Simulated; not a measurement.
# Cr2Pb4, HSE06: a self-consistent calculation at fixed positions

Program: an electronic-structure code (development build), plane waves with its own PAW datasets. The cell matches entry 4031247 of the Crystallography Open Database, at 1.001 times its volume per atom.

## Input

Lengths are in Å, energies in eV and positions fractional. Keys for the starting density, mixing and convergence are left out.

```yaml
crystal:
  lattice:
    - [7.00640243, 2.84056858, 0.0]
    - [7.00640243, -2.84056858, 0.0]
    - [3.03363722, 0.0, -6.47611628]
  atoms:
    - { symbol: Cr, position: [0.818, 0.818, 0.631], spin: 3.0 }
    - { symbol: Cr, position: [0.182, 0.182, 0.369], spin: 3.0 }
    - { symbol: Pb, position: [0.145, 0.145, 0.895], spin: 0.0 }
    - { symbol: Pb, position: [0.855, 0.855, 0.105], spin: 0.0 }
    - { symbol: Pb, position: [0.524, 0.524, 0.743], spin: 0.0 }
    - { symbol: Pb, position: [0.476, 0.476, 0.257], spin: 0.0 }
kpoints:
  mp_grid: { grid: [2, 2, 2], shift: [0, 0, 0] }
magnetization:
  spin_polarized: true
scf:
  occupations: { method: fermi_dirac }
hamiltonian:
  pseudopotentials: { kind: paw }
  xc: hse06
basis:
  ecutwfc: 420
```

## Result

The hybrid ran on the mesh above. Its free energy and density were then corrected to a 4×4×3 mesh, by adding the change that a PBE run showed between the two meshes.

- Free energy: -54388.9122 eV per cell, -9064.8187 eV per atom (its zero depends on the PAW datasets)
- Valence electrons: 84
- k-points at the start of the run: 6
- Spin: collinear
- Total spin moment of the cell: about 10.3 μB

Electrons near each atom are the smooth valence density's integral over a sphere (radii in Å: Cr 1.40, Pb 1.40). The spheres may overlap, only waves up to 11 Å⁻¹ are summed, and the values aren't ionic charges. The spin moments are the program's own, from other spheres that don't overlap.

| Atom | Electrons | Spin moment, μB |
|---|---|---|
| Cr 1 | 12.69 | 4.76 |
| Cr 2 | 12.69 | 4.76 |
| Pb 3 | 11.83 | 0.06 |
| Pb 4 | 11.83 | 0.06 |
| Pb 5 | 11.82 | 0.00 |
| Pb 6 | 11.82 | 0.00 |

Long-wave Fourier components of the smooth valence density, as its integral over the cell times exp(-iG·r), in electrons:

| h k l | d, Å | Re | Im |
|---|---|---|---|
| 0 0 1 | 6.476 | 0.69 | 0.00 |
| 1 1 0 | 6.345 | 0.22 | 0.00 |
| 1 1 1 | 5.972 | 12.6 | 0.00 |
| 0 1 0 | 5.185 | 1.69 | 0.00 |
| 1 0 0 | 5.185 | 1.69 | 0.00 |
| 0 1 1 | 4.441 | -4.13 | 0.00 |
| 1 0 1 | 4.441 | -4.13 | 0.00 |
| 1 1 -1 | 3.798 | 0.74 | 0.00 |
| 0 1 -1 | 3.743 | 11.7 | 0.00 |
| 1 0 -1 | 3.743 | 11.7 | 0.00 |
| 1 1 2 | 3.560 | 14.8 | 0.00 |
| 1 2 1 | 3.541 | 2.62 | 0.00 |
| 2 1 1 | 3.541 | 2.62 | 0.00 |
| 2 2 1 | 3.494 | 8.99 | 0.00 |

This state isn't known to be the ground state.
